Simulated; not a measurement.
# Mo3Pt, a composed functional: a self-consistent calculation at fixed positions

Program: an electronic-structure code (development build), plane waves with its own PAW datasets. The cell is a known structure type with other elements put in, at an estimated volume. It was generated, and needn't be a real material.

## Input

Lengths are in Å, energies in eV and positions fractional. Keys for the starting density, mixing and convergence are left out.

```yaml
crystal:
  lattice:
    - [3.69319161, 0.0, 0.0]
    - [0.0, 3.69319161, 0.0]
    - [0.0, 0.0, 3.69319161]
  atoms:
    - { symbol: Mo, position: [0.0, 0.5, 0.5], spin: 2.0 }
    - { symbol: Mo, position: [0.5, 0.0, 0.5], spin: 2.0 }
    - { symbol: Mo, position: [0.5, 0.5, 0.0], spin: 2.0 }
    - { symbol: Pt, position: [0.0, 0.0, 0.0], spin: 0.0 }
kpoints:
  mp_grid: { grid: [3, 3, 3], shift: [0, 0, 0] }
magnetization:
  spin_polarized: true
scf:
  occupations: { method: fermi_dirac }
hamiltonian:
  pseudopotentials: { kind: paw }
  xc:
    exchange: pbe
    correlation: pbe
    exx: { coeff: 0.212, omega: 0.312 }
basis:
  ecutwfc: 420
```

## Result

The hybrid ran on the mesh above. Its free energy and density were then corrected to a 5×5×5 mesh, by adding the change that a PBE run showed between the two meshes.

- Free energy: -27395.9686 eV per cell, -6848.9922 eV per atom (its zero depends on the PAW datasets)
- Valence electrons: 60
- k-points at the start of the run: 4
- Spin: collinear, with every site's spin moment under 0.01 μB

Electrons near each atom are the smooth valence density's integral over a sphere (radii in Å: Mo 1.40, Pt 1.40). The spheres may overlap, only waves up to 11 Å⁻¹ are summed, and the values aren't ionic charges.

| Atom | Electrons |
|---|---|
| Mo 1 | 13.55 |
| Mo 2 | 13.55 |
| Mo 3 | 13.55 |
| Pt 4 | 17.97 |

Long-wave Fourier components of the smooth valence density, as its integral over the cell times exp(-iG·r), in electrons:

| h k l | d, Å | Re | Im |
|---|---|---|---|
| 0 0 1 | 3.693 | 3.38 | 0.00 |
| 0 1 0 | 3.693 | 3.38 | 0.00 |
| 1 0 0 | 3.693 | 3.38 | 0.00 |
| 0 1 1 | 2.611 | 2.82 | 0.00 |
| 0 1 -1 | 2.611 | 2.82 | 0.00 |
| 1 0 1 | 2.611 | 2.82 | 0.00 |
| 1 0 -1 | 2.611 | 2.82 | 0.00 |
| 1 1 0 | 2.611 | 2.82 | 0.00 |
| 1 -1 0 | 2.611 | 2.82 | 0.00 |
| 1 1 1 | 2.132 | 21.6 | 0.00 |
| 1 1 -1 | 2.132 | 21.6 | 0.00 |
| 1 -1 1 | 2.132 | 21.6 | 0.00 |
| 1 -1 -1 | 2.132 | 21.6 | 0.00 |
| 0 0 2 | 1.847 | 16.4 | 0.00 |

This state isn't known to be the ground state.
